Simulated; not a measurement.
# Ru2Zn6, PBE: a self-consistent calculation at fixed positions

Program: an electronic-structure code (development build), plane waves with its own PAW datasets. The cell is disordered. It was generated, and needn't be a real material.

## Input

Lengths are in Å, energies in eV and positions fractional. Keys for the starting density, mixing and convergence are left out.

```yaml
crystal:
  lattice:
    - [3.927942, 0.761438, 0.566873]
    - [-0.126783, 5.515315, 0.362413]
    - [1.197878, -0.255967, 5.528767]
  atoms:
    - { symbol: Ru, position: [0.713922, 0.890031, 0.07924] }
    - { symbol: Ru, position: [0.922711, 0.318942, 0.200548] }
    - { symbol: Zn, position: [0.316956, 0.588146, 0.287697] }
    - { symbol: Zn, position: [0.886611, 0.94891, 0.463819] }
    - { symbol: Zn, position: [0.553764, 0.306195, 0.91959] }
    - { symbol: Zn, position: [0.28625, 0.865237, 0.704227] }
    - { symbol: Zn, position: [0.372983, 0.265542, 0.564798] }
    - { symbol: Zn, position: [0.883866, 0.596587, 0.70013] }
kpoints:
  mp_grid: { grid: [5, 4, 4], shift: [0.5, 0.5, 0.0] }
magnetization:
  spin_polarized: false
scf:
  occupations: { method: gaussian, width: 0.0152 }
  lower_state_search: "off"
hamiltonian:
  pseudopotentials: { kind: paw }
  xc: pbe
basis:
  ecutwfc: 420
```

## Result

- Free energy: -31667.6114 eV per cell, -3958.4514 eV per atom (its zero depends on the PAW datasets)
- Energy extrapolated to zero smearing: -31667.6112 eV per cell
- Valence electrons: 104
- k-points at the start of the run: 40
- Spin: not polarised

Electrons near each atom are the smooth valence density's integral over a sphere (radii in Å: Ru 1.40, Zn 1.40). The spheres may overlap, only waves up to 11 Å⁻¹ are summed, and the values aren't ionic charges.

| Atom | Electrons |
|---|---|
| Ru 1 | 15.05 |
| Ru 2 | 15.17 |
| Zn 3 | 11.78 |
| Zn 4 | 11.74 |
| Zn 5 | 11.65 |
| Zn 6 | 11.50 |
| Zn 7 | 11.61 |
| Zn 8 | 11.71 |

Long-wave Fourier components of the smooth valence density, as the integral over the cell of the density times exp(-iG·r), in electrons:

| h k l | d, Å | Re | Im |
|---|---|---|---|
| 0 1 0 | 5.437 | -0.56 | -1.27 |
| 0 0 1 | 5.331 | -3.34 | -2.62 |
| 0 1 -1 | 3.901 | 3.11 | -6.49 |
| 1 0 0 | 3.746 | 0.35 | 7.65 |
| 0 1 1 | 3.719 | -6.68 | -0.74 |
| 1 0 1 | 3.709 | -1.02 | 8.43 |
| 1 1 0 | 3.384 | 0.35 | 14.0 |
| 1 1 1 | 3.295 | -0.28 | -11.7 |
| 1 -1 1 | 2.875 | 26.4 | 3.38 |
| 1 -1 0 | 2.854 | 0.70 | -0.13 |
| 0 2 0 | 2.719 | -6.16 | 20.1 |
| 1 0 -1 | 2.671 | -12.5 | 19.6 |
| 0 0 2 | 2.666 | -5.56 | -13.0 |
| 1 0 2 | 2.631 | -6.97 | 5.53 |

This state isn't known to be the ground state.
